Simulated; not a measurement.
# Ba2Cu2P2F2, r2SCAN: a self-consistent calculation at fixed positions

Program: an electronic-structure code (development build), plane waves with its own PAW datasets. The cell is a known structure type with other elements put in, at an estimated volume. It was generated, and needn't be a real material.

## Input

Lengths are in Å, energies in eV and positions fractional. Keys for the starting density, mixing and convergence are left out.

```yaml
crystal:
  lattice:
    - [4.19386, 0.0, 0.0]
    - [0.0, 4.19386, 0.0]
    - [0.0, 0.0, 9.537179]
  atoms:
    - { symbol: Ba, position: [0.25, 0.25, 0.33343] }
    - { symbol: Ba, position: [0.75, 0.75, 0.66657] }
    - { symbol: Cu, position: [0.25, 0.75, 0.0] }
    - { symbol: Cu, position: [0.75, 0.25, 0.0] }
    - { symbol: P, position: [0.75, 0.75, 0.1444] }
    - { symbol: P, position: [0.25, 0.25, 0.8556] }
    - { symbol: F, position: [0.25, 0.75, 0.5] }
    - { symbol: F, position: [0.75, 0.25, 0.5] }
kpoints:
  mp_grid: { grid: [4, 4, 2], shift: [0.0, 0.0, 0.0] }
magnetization:
  spin_polarized: false
scf:
  occupations: { method: fermi_dirac }
  lower_state_search: "off"
hamiltonian:
  pseudopotentials: { kind: paw }
  xc: r2scan
basis:
  ecutwfc: 500
```

## Result

- Free energy: -28338.5791 eV per cell, -3542.3224 eV per atom (its zero depends on the PAW datasets)
- Energy extrapolated to zero smearing: -28338.5013 eV per cell
- Valence electrons: 82
- k-points at the start of the run: 12
- Spin: not polarised

Electrons near each atom are the smooth valence density's integral over a sphere (radii in Å: Ba 1.40, Cu 1.40, P 1.39, F 0.96). The spheres may overlap, only waves up to 11 Å⁻¹ are summed, and the values aren't ionic charges.

| Atom | Electrons |
|---|---|
| Ba 1 | 7.34 |
| Ba 2 | 7.34 |
| Cu 3 | 18.46 |
| Cu 4 | 18.46 |
| P 5 | 4.46 |
| P 6 | 4.46 |
| F 7 | 6.75 |
| F 8 | 6.75 |

Long-wave Fourier components of the smooth valence density, as its integral over the cell times exp(-iG·r), in electrons:

| h k l | d, Å | Re | Im |
|---|---|---|---|
| 0 0 1 | 9.537 | 20.0 | 0.00 |
| 0 0 2 | 4.769 | 38.8 | 0.00 |
| 0 1 1 | 3.839 | -4.23 | 0.00 |
| 0 1 -1 | 3.839 | 4.23 | 0.00 |
| 1 0 1 | 3.839 | -4.23 | 0.00 |
| 1 0 -1 | 3.839 | 4.23 | 0.00 |
| 0 0 3 | 3.179 | 22.2 | 0.00 |
| 0 1 2 | 3.149 | 10.3 | 0.00 |
| 0 1 -2 | 3.149 | -10.3 | 0.00 |
| 1 0 2 | 3.149 | 10.3 | 0.00 |
| 1 0 -2 | 3.149 | -10.3 | 0.00 |
| 1 1 0 | 2.966 | 29.8 | 0.00 |
| 1 -1 0 | 2.966 | -29.8 | 0.00 |
| 1 1 1 | 2.832 | 18.8 | 0.00 |

This state isn't known to be the ground state.
